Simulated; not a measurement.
# Ba3Cd2Sb4, r2SCAN: a self-consistent calculation at fixed positions

Program: an electronic-structure code (development build), plane waves with its own PAW datasets. The cell is strained, with displaced atoms. It was generated, and needn't be a real material.

## Input

Lengths are in Å, energies in eV and positions fractional. Keys for the starting density, mixing and convergence are left out.

```yaml
crystal:
  lattice:
    - [0.070953, 4.836392, -0.008299]
    - [8.746474, -2.288205, 0.082687]
    - [2.798129, 0.054473, -6.993427]
  atoms:
    - { symbol: Ba, position: [0.132891, 0.275892, 0.415493] }
    - { symbol: Ba, position: [0.849852, 0.717913, 0.590357] }
    - { symbol: Ba, position: [0.990891, 0.996614, 0.993408] }
    - { symbol: Cd, position: [0.322254, 0.671788, 0.962206] }
    - { symbol: Cd, position: [0.664002, 0.335718, 0.029935] }
    - { symbol: Sb, position: [0.225053, 0.422172, 0.806005] }
    - { symbol: Sb, position: [0.779838, 0.587937, 0.177982] }
    - { symbol: Sb, position: [0.521349, 0.995696, 0.681559] }
    - { symbol: Sb, position: [0.526233, 0.999984, 0.323223] }
kpoints:
  mp_grid: { grid: [4, 3, 3], shift: [0.0, 0.5, 0.5] }
magnetization:
  spin_polarized: false
scf:
  occupations: { method: fermi_dirac, width: 0.0133 }
  lower_state_search: "off"
hamiltonian:
  pseudopotentials: { kind: paw }
  xc: r2scan
basis:
  ecutwfc: 500
```

## Result

- Free energy: -60434.4904 eV per cell, -6714.9434 eV per atom (its zero depends on the PAW datasets)
- Energy extrapolated to zero smearing: -60434.4904 eV per cell
- Valence electrons: 130
- k-points at the start of the run: 19
- Spin: not polarised

Electrons near each atom are the smooth valence density's integral over a sphere (radii in Å: Ba 1.40, Cd 1.40, Sb 1.40). The spheres may overlap, only waves up to 11 Å⁻¹ are summed, and the values aren't ionic charges.

| Atom | Electrons |
|---|---|
| Ba 1 | 7.36 |
| Ba 2 | 7.37 |
| Ba 3 | 7.40 |
| Cd 4 | 18.80 |
| Cd 5 | 18.77 |
| Sb 6 | 13.24 |
| Sb 7 | 13.25 |
| Sb 8 | 13.29 |
| Sb 9 | 13.26 |

Long-wave Fourier components of the smooth valence density, as the integral over the cell of the density times exp(-iG·r), in electrons:

| h k l | d, Å | Re | Im |
|---|---|---|---|
| 0 1 0 | 8.181 | -9.55 | 1.71 |
| 0 0 1 | 7.018 | 29.3 | 2.17 |
| 0 1 1 | 6.652 | -30.6 | 0.50 |
| 1 0 0 | 4.670 | -21.5 | 3.57 |
| 1 -1 0 | 4.604 | -18.9 | 3.27 |
| 0 1 -1 | 4.570 | -24.5 | 1.91 |
| 0 2 1 | 4.272 | -17.9 | 0.99 |
| 1 0 1 | 4.096 | 17.8 | -1.32 |
| 0 2 0 | 4.090 | 12.3 | 0.49 |
| 1 -1 -1 | 4.036 | 16.0 | -3.16 |
| 0 1 2 | 3.756 | -5.42 | 1.35 |
| 1 0 -1 | 3.709 | -25.3 | -0.40 |
| 1 -1 1 | 3.687 | -24.2 | -4.22 |
| 1 1 0 | 3.666 | -6.89 | 3.81 |

This state isn't known to be the ground state.
